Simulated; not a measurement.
# Si4Hf2, RPBE: a self-consistent calculation at fixed positions

Program: an electronic-structure code (development build), plane waves with its own PAW datasets. The cell is strained, with displaced atoms. It was generated, and needn't be a real material.

## Input

Lengths are in Å, energies in eV and positions fractional. Keys for the starting density, mixing and convergence are left out.

```yaml
crystal:
  lattice:
    - [3.578295, 0.003104, -0.005109]
    - [1.78299, -7.138495, -0.003027]
    - [0.005066, -0.000236, -3.529632]
  atoms:
    - { symbol: Si, position: [0.357401, 0.124153, 0.772933] }
    - { symbol: Si, position: [0.581788, 0.848427, 0.25093] }
    - { symbol: Hf, position: [0.019202, 0.74505, 0.744476] }
    - { symbol: Hf, position: [0.861157, 0.187809, 0.221066] }
    - { symbol: Si, position: [0.67152, 0.501789, 0.791767] }
    - { symbol: Si, position: [0.232452, 0.507733, 0.214259] }
kpoints:
  mp_grid: { grid: [5, 3, 5], shift: [0.0, 0.0, 0.5] }
magnetization:
  spin_polarized: false
scf:
  occupations: { method: cold, width: 0.0236 }
  lower_state_search: "off"
hamiltonian:
  pseudopotentials: { kind: paw }
  xc: rpbe
basis:
  ecutwfc: 420
```

## Result

- Free energy: -34022.4644 eV per cell, -5670.4107 eV per atom (its zero depends on the PAW datasets)
- Energy extrapolated to zero smearing: -34022.4645 eV per cell
- Valence electrons: 68
- k-points at the start of the run: 38
- Spin: not polarised

Electrons near each atom are the smooth valence density's integral over a sphere (radii in Å: Si 1.40, Hf 1.40). The spheres may overlap, only waves up to 11 Å⁻¹ are summed, and the values aren't ionic charges.

| Atom | Electrons |
|---|---|
| Si 1 | 3.76 |
| Si 2 | 3.80 |
| Hf 3 | 24.79 |
| Hf 4 | 24.37 |
| Si 5 | 3.98 |
| Si 6 | 3.97 |

Long-wave Fourier components of the smooth valence density, as its integral over the cell times exp(-iG·r), in electrons:

| h k l | d, Å | Re | Im |
|---|---|---|---|
| 0 1 0 | 7.140 | 6.07 | 2.37 |
| 0 2 0 | 3.570 | -30.4 | -15.2 |
| 0 0 1 | 3.530 | 3.90 | 0.40 |
| 1 0 0 | 3.472 | 28.4 | 11.7 |
| 1 1 0 | 3.470 | 17.5 | 12.6 |
| 0 1 1 | 3.164 | -31.8 | -11.0 |
| 0 1 -1 | 3.164 | 33.3 | 3.40 |
| 1 -1 0 | 2.863 | -9.98 | -1.66 |
| 1 2 0 | 2.858 | -16.9 | -16.4 |
| 0 2 1 | 2.510 | -9.59 | -6.41 |
| 0 2 -1 | 2.510 | 7.38 | 2.32 |
| 1 0 1 | 2.479 | 14.0 | 7.39 |
| 1 1 1 | 2.478 | -16.1 | -13.9 |
| 1 0 -1 | 2.472 | -11.7 | -3.24 |

This state isn't known to be the ground state.
